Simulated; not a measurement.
# Ir3ScB, a composed functional: a self-consistent calculation at fixed positions

Program: an electronic-structure code (development build), plane waves with its own PAW datasets. The cell is strained, with displaced atoms. It was generated, and needn't be a real material.

## Input

Lengths are in Å, energies in eV and positions fractional. Keys for the starting density, mixing and convergence are left out.

```yaml
crystal:
  lattice:
    - [4.010261, -0.04013, -0.02122]
    - [-0.04013, 4.059366, -0.055589]
    - [-0.02122, -0.055589, 3.993932]
  atoms:
    - { symbol: Ir, position: [0.008797, 0.500158, 0.512369] }
    - { symbol: Ir, position: [0.502619, 0.010543, 0.499298] }
    - { symbol: Ir, position: [0.502287, 0.499763, 0.002132] }
    - { symbol: Sc, position: [0.995759, 0.021424, 0.999571] }
    - { symbol: B, position: [0.50596, 0.503397, 0.488314] }
kpoints:
  mp_grid: { grid: [5, 5, 5], shift: [0.5, 0.0, 0.5] }
magnetization:
  spin_polarized: false
scf:
  occupations: { method: fermi_dirac, width: 0.0233 }
  lower_state_search: "off"
hamiltonian:
  pseudopotentials: { kind: paw }
  xc: { exchange: pbe, correlation: pbe }
basis:
  ecutwfc: 420
```

## Result

- Free energy: -38100.2789 eV per cell, -7620.0558 eV per atom (its zero depends on the PAW datasets)
- Energy extrapolated to zero smearing: -38100.2762 eV per cell
- Valence electrons: 65
- k-points at the start of the run: 63
- Spin: not polarised

Electrons near each atom are the smooth valence density's integral over a sphere (radii in Å: Ir 1.40, Sc 1.40, B 1.15). The spheres may overlap, only waves up to 11 Å⁻¹ are summed, and the values aren't ionic charges.

| Atom | Electrons |
|---|---|
| Ir 1 | 16.45 |
| Ir 2 | 16.41 |
| Ir 3 | 16.48 |
| Sc 4 | 9.85 |
| B 5 | 4.32 |

Long-wave Fourier components of the smooth valence density, as its integral over the cell times exp(-iG·r), in electrons:

| h k l | d, Å | Re | Im |
|---|---|---|---|
| 0 1 0 | 4.058 | -6.69 | -1.88 |
| 1 0 0 | 4.010 | -6.54 | -0.02 |
| 0 0 1 | 3.993 | -6.46 | 0.62 |
| 0 1 -1 | 2.886 | -2.24 | 0.28 |
| 1 -1 0 | 2.881 | -2.23 | 0.86 |
| 1 0 -1 | 2.845 | -2.15 | -0.41 |
| 1 1 0 | 2.824 | -2.12 | 0.46 |
| 1 0 1 | 2.814 | -2.03 | 1.63 |
| 0 1 1 | 2.807 | -2.18 | -0.75 |
| 1 -1 1 | 2.349 | 26.0 | -0.04 |
| 1 1 -1 | 2.335 | 25.9 | -0.90 |
| 1 -1 -1 | 2.323 | 25.7 | 1.35 |
| 1 1 1 | 2.276 | 24.9 | -2.22 |
| 0 2 0 | 2.029 | 22.0 | -1.89 |

This state isn't known to be the ground state.
